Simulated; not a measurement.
# Cd2C2As6, r2SCAN: a self-consistent calculation at fixed positions

Program: an electronic-structure code (development build), plane waves with its own PAW datasets. The cell is a known structure type with other elements put in, at an estimated volume. It was generated, and needn't be a real material.

## Input

Lengths are in Å, energies in eV and positions fractional. Keys for the starting density, mixing and convergence are left out.

```yaml
crystal:
  lattice:
    - [2.990151, 5.179092, 0.0]
    - [-2.990151, 5.179092, 0.0]
    - [0.0, -3.452724, 6.60162]
  atoms:
    - { symbol: Cd, position: [0.0, 0.0, 0.0] }
    - { symbol: Cd, position: [0.5, 0.5, 0.5] }
    - { symbol: C, position: [0.25, 0.25, 0.75] }
    - { symbol: C, position: [0.75, 0.75, 0.25] }
    - { symbol: As, position: [0.51, 0.99, 0.75] }
    - { symbol: As, position: [0.25, 0.51, 0.75] }
    - { symbol: As, position: [0.99, 0.25, 0.75] }
    - { symbol: As, position: [0.49, 0.01, 0.25] }
    - { symbol: As, position: [0.75, 0.49, 0.25] }
    - { symbol: As, position: [0.01, 0.75, 0.25] }
kpoints:
  mp_grid: { grid: [4, 4, 3], shift: [0.5, 0.5, 0.0] }
magnetization:
  spin_polarized: false
scf:
  occupations: { method: gaussian, width: 0.2524 }
  lower_state_search: "off"
hamiltonian:
  pseudopotentials: { kind: paw }
  xc: r2scan
basis:
  ecutwfc: 500
```

## Result

- Free energy: -46209.3020 eV per cell, -4620.9302 eV per atom (its zero depends on the PAW datasets)
- Energy extrapolated to zero smearing: -46209.2055 eV per cell
- Valence electrons: 138
- k-points at the start of the run: 16
- Spin: not polarised

Electrons near each atom are the smooth valence density's integral over a sphere (radii in Å: Cd 1.40, C 1.06, As 1.40). The spheres may overlap, only waves up to 11 Å⁻¹ are summed, and the values aren't ionic charges.

| Atom | Electrons |
|---|---|
| Cd 1 | 18.73 |
| Cd 2 | 18.73 |
| C 3 | 5.67 |
| C 4 | 5.67 |
| As 5 | 14.88 |
| As 6 | 14.88 |
| As 7 | 14.88 |
| As 8 | 14.88 |
| As 9 | 14.88 |
| As 10 | 14.88 |

Long-wave Fourier components of the smooth valence density, as its integral over the cell times exp(-iG·r), in electrons:

| h k l | d, Å | Re | Im |
|---|---|---|---|
| 0 1 -1 | 4.589 | 5.16 | 0.00 |
| 1 0 -1 | 4.589 | 5.16 | 0.00 |
| 1 1 0 | 4.589 | 5.15 | 0.00 |
| 0 1 1 | 3.579 | 54.7 | 0.00 |
| 1 0 1 | 3.579 | 54.7 | 0.00 |
| 1 1 -2 | 3.579 | 54.7 | 0.00 |
| 0 0 2 | 3.301 | -40.5 | 0.00 |
| 1 -1 0 | 2.990 | 9.38 | 0.00 |
| 1 2 -1 | 2.990 | 9.37 | 0.00 |
| 2 1 -1 | 2.990 | 9.37 | 0.00 |
| 1 2 0 | 2.724 | -40.0 | 0.00 |
| 1 2 -2 | 2.724 | 40.0 | 0.00 |
| 1 -1 1 | 2.724 | -40.0 | 0.00 |
| 1 -1 -1 | 2.724 | 40.0 | 0.00 |

This state isn't known to be the ground state.
